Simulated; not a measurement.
# Sn4Fe2, LDA with spin-orbit coupling: a self-consistent calculation at fixed positions

Program: an electronic-structure code (development build), plane waves with its own PAW datasets. The cell matches entry 8102963 of the Crystallography Open Database, at 0.997 times its volume per atom.

## Input

Lengths are in Å, energies in eV and positions fractional. Keys for the starting density, mixing and convergence are left out.

```yaml
crystal:
  lattice:
    - [0.0, 0.0, 5.314867]
    - [3.263348, -3.263348, 2.657434]
    - [3.263348, 3.263348, -2.657434]
  atoms:
    - { symbol: Sn, position: [0.66112, 0.5, 0.82224] }
    - { symbol: Sn, position: [0.16112, 0.17776, 0.5] }
    - { symbol: Sn, position: [0.33888, 0.5, 0.17776] }
    - { symbol: Sn, position: [0.83888, 0.82224, 0.5] }
    - { symbol: Fe, position: [0.25, 0.0, 0.0] }
    - { symbol: Fe, position: [0.75, 0.0, 0.0] }
kpoints:
  mp_grid: { grid: [5, 4, 4], shift: [0.0, 0.0, 0.0] }
magnetization:
  noncollinear: true
  spin_orbit: true
scf:
  occupations: { method: fermi_dirac }
hamiltonian:
  pseudopotentials: { kind: paw_fr }
  xc: lda
basis:
  ecutwfc: 420
```

## Result

- Free energy: -32366.4821 eV per cell, -5394.4137 eV per atom (its zero depends on the PAW datasets)
- Energy extrapolated to zero smearing: -32366.3497 eV per cell
- Valence electrons: 88
- k-points at the start of the run: 27
- Spin: spinor wavefunctions, with every site's spin moment under 0.01 μB

Electrons near each atom are the smooth valence density's integral over a sphere (radii in Å: Sn 1.40, Fe 1.40). The spheres may overlap, only waves up to 11 Å⁻¹ are summed, and the values aren't ionic charges.

| Atom | Electrons |
|---|---|
| Sn 1 | 12.33 |
| Sn 2 | 12.33 |
| Sn 3 | 12.33 |
| Sn 4 | 12.33 |
| Fe 5 | 15.73 |
| Fe 6 | 15.73 |

Long-wave Fourier components of the smooth valence density, as its integral over the cell times exp(-iG·r), in electrons:

| h k l | d, Å | Re | Im |
|---|---|---|---|
| 0 0 1 | 4.615 | 15.4 | 0.00 |
| 0 1 0 | 4.615 | 15.4 | 0.00 |
| 0 1 1 | 3.263 | 8.80 | 0.00 |
| 0 1 -1 | 3.263 | 8.80 | 0.00 |
| 2 1 -1 | 2.657 | 7.89 | 0.00 |
| 1 1 -2 | 2.558 | -21.3 | 0.00 |
| 1 2 -1 | 2.558 | 21.3 | 0.00 |
| 1 0 -2 | 2.558 | 21.3 | 0.00 |
| 1 2 0 | 2.558 | -21.3 | 0.00 |
| 1 -1 -1 | 2.558 | -21.3 | 0.00 |
| 1 0 1 | 2.558 | -21.3 | 0.00 |
| 1 1 1 | 2.558 | 21.3 | 0.00 |
| 1 -1 0 | 2.558 | 21.3 | 0.00 |
| 0 0 2 | 2.308 | 23.8 | 0.00 |

A later search on this cell and these settings reached a lower state, so the state above isn't the ground state.
